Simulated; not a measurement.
# In, r2SCAN: a self-consistent calculation at fixed positions

Program: an electronic-structure code (development build), plane waves with its own PAW datasets. The system is an isolated atom, molecule or cluster in a periodic box.

## Input

Lengths are in Å, energies in eV and positions fractional. Keys for the starting density, mixing and convergence are left out.

```yaml
crystal:
  lattice:
    - [8.509437, 0.0, 0.0]
    - [0.0, 10.778218, 0.0]
    - [0.0, 0.0, 8.990446]
  atoms:
    - { symbol: In, position: [0.71956, 0.852906, 0.850221] }
kpoints:
  mp_grid: { grid: [1, 1, 1], shift: [0.0, 0.0, 0.0] }
magnetization:
  spin_polarized: false
scf:
  occupations: { method: cold, width: 0.0283 }
  lower_state_search: "off"
hamiltonian:
  pseudopotentials: { kind: paw }
  xc: r2scan
basis:
  ecutwfc: 500
```

## Result

- Free energy: -5608.9900 eV per cell, -5608.9900 eV per atom (its zero depends on the PAW datasets)
- Energy extrapolated to zero smearing: -5608.9869 eV per cell
- Valence electrons: 13
- k-points at the start of the run: 1
- Spin: not polarised

Electrons near each atom are the smooth valence density's integral over a sphere (radii in Å: In 1.40). The spheres may overlap, only waves up to 11 Å⁻¹ are summed, and the values aren't ionic charges.

| Atom | Electrons |
|---|---|
| In 1 | 11.23 |

Long-wave Fourier components of the smooth valence density, as its integral over the cell times exp(-iG·r), in electrons:

| h k l | d, Å | Re | Im |
|---|---|---|---|
| 0 1 0 | 10.778 | 7.30 | 9.66 |
| 0 0 1 | 8.990 | 7.13 | 9.78 |
| 1 0 0 | 8.509 | -2.28 | 11.8 |
| 0 1 1 | 6.904 | -3.30 | 10.9 |
| 0 1 -1 | 6.904 | 11.4 | -0.19 |
| 1 1 0 | 6.679 | -10.1 | 4.96 |
| 1 -1 0 | 6.679 | 7.55 | 8.38 |
| 1 0 1 | 6.180 | -10.2 | 4.77 |
| 1 0 -1 | 6.180 | 7.66 | 8.22 |
| 0 2 0 | 5.389 | -2.79 | 9.79 |
| 1 1 1 | 5.361 | -9.39 | -4.96 |
| 1 1 -1 | 5.361 | -1.84 | 10.5 |
| 1 -1 1 | 5.361 | -2.19 | 10.4 |
| 1 -1 -1 | 5.361 | 10.6 | -1.09 |

This state isn't known to be the ground state.
